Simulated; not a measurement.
# Cs2Pb2F6, r2SCAN: a self-consistent calculation at fixed positions

Program: an electronic-structure code (development build), plane waves with its own PAW datasets. The cell is strained, with displaced atoms. It was generated, and needn't be a real material.

## Input

Lengths are in Å, energies in eV and positions fractional. Keys for the starting density, mixing and convergence are left out.

```yaml
crystal:
  lattice:
    - [3.397178, 1.934028, 5.349948]
    - [-3.591994, 2.033914, 5.437362]
    - [-0.010904, -3.903183, 5.369821]
  atoms:
    - { symbol: Cs, position: [0.229619, 0.213903, 0.260835] }
    - { symbol: Cs, position: [0.725895, 0.760314, 0.757152] }
    - { symbol: Pb, position: [0.996813, 0.983615, 0.003722] }
    - { symbol: Pb, position: [0.472966, 0.480039, 0.511019] }
    - { symbol: F, position: [0.793073, 0.697023, 0.279875] }
    - { symbol: F, position: [0.264174, 0.775644, 0.708846] }
    - { symbol: F, position: [0.691675, 0.292802, 0.765989] }
    - { symbol: F, position: [0.763417, 0.193165, 0.2795] }
    - { symbol: F, position: [0.180581, 0.274719, 0.819149] }
    - { symbol: F, position: [0.287785, 0.770329, 0.181943] }
kpoints:
  mp_grid: { grid: [3, 3, 3], shift: [0.5, 0.5, 0.0] }
magnetization:
  spin_polarized: false
scf:
  occupations: { method: fermi_dirac }
  lower_state_search: "off"
hamiltonian:
  pseudopotentials: { kind: paw }
  xc: r2scan
basis:
  ecutwfc: 500
```

## Result

- Free energy: -40081.5154 eV per cell, -4008.1515 eV per atom (its zero depends on the PAW datasets)
- Energy extrapolated to zero smearing: -40081.5154 eV per cell
- Valence electrons: 88
- k-points at the start of the run: 14
- Spin: not polarised

Electrons near each atom are the smooth valence density's integral over a sphere (radii in Å: Cs 1.40, Pb 1.40, F 0.96). The spheres may overlap, only waves up to 11 Å⁻¹ are summed, and the values aren't ionic charges.

| Atom | Electrons |
|---|---|
| Cs 1 | 6.68 |
| Cs 2 | 6.68 |
| Pb 3 | 11.85 |
| Pb 4 | 11.79 |
| F 5 | 6.69 |
| F 6 | 6.70 |
| F 7 | 6.70 |
| F 8 | 6.70 |
| F 9 | 6.71 |
| F 10 | 6.71 |

Long-wave Fourier components of the smooth valence density, as the integral over the cell of the density times exp(-iG·r), in electrons:

| h k l | d, Å | Re | Im |
|---|---|---|---|
| 0 1 0 | 5.743 | 1.14 | 0.14 |
| 1 0 0 | 5.537 | 0.65 | -1.48 |
| 0 0 1 | 5.516 | 1.97 | 0.46 |
| 1 1 1 | 5.384 | -0.44 | -1.47 |
| 0 1 1 | 4.822 | 21.0 | -3.70 |
| 1 0 1 | 4.801 | 22.0 | -6.31 |
| 1 1 0 | 4.774 | 21.9 | -1.88 |
| 1 -1 0 | 3.493 | 12.5 | -0.67 |
| 0 1 -1 | 3.464 | 13.0 | 3.86 |
| 1 2 1 | 3.405 | 12.0 | 3.36 |
| 1 0 -1 | 3.380 | 12.5 | 0.15 |
| 1 1 2 | 3.318 | 11.3 | -5.36 |
| 2 1 1 | 3.311 | 11.9 | 5.51 |
| 1 -1 1 | 2.976 | 0.32 | 0.71 |

This state isn't known to be the ground state.
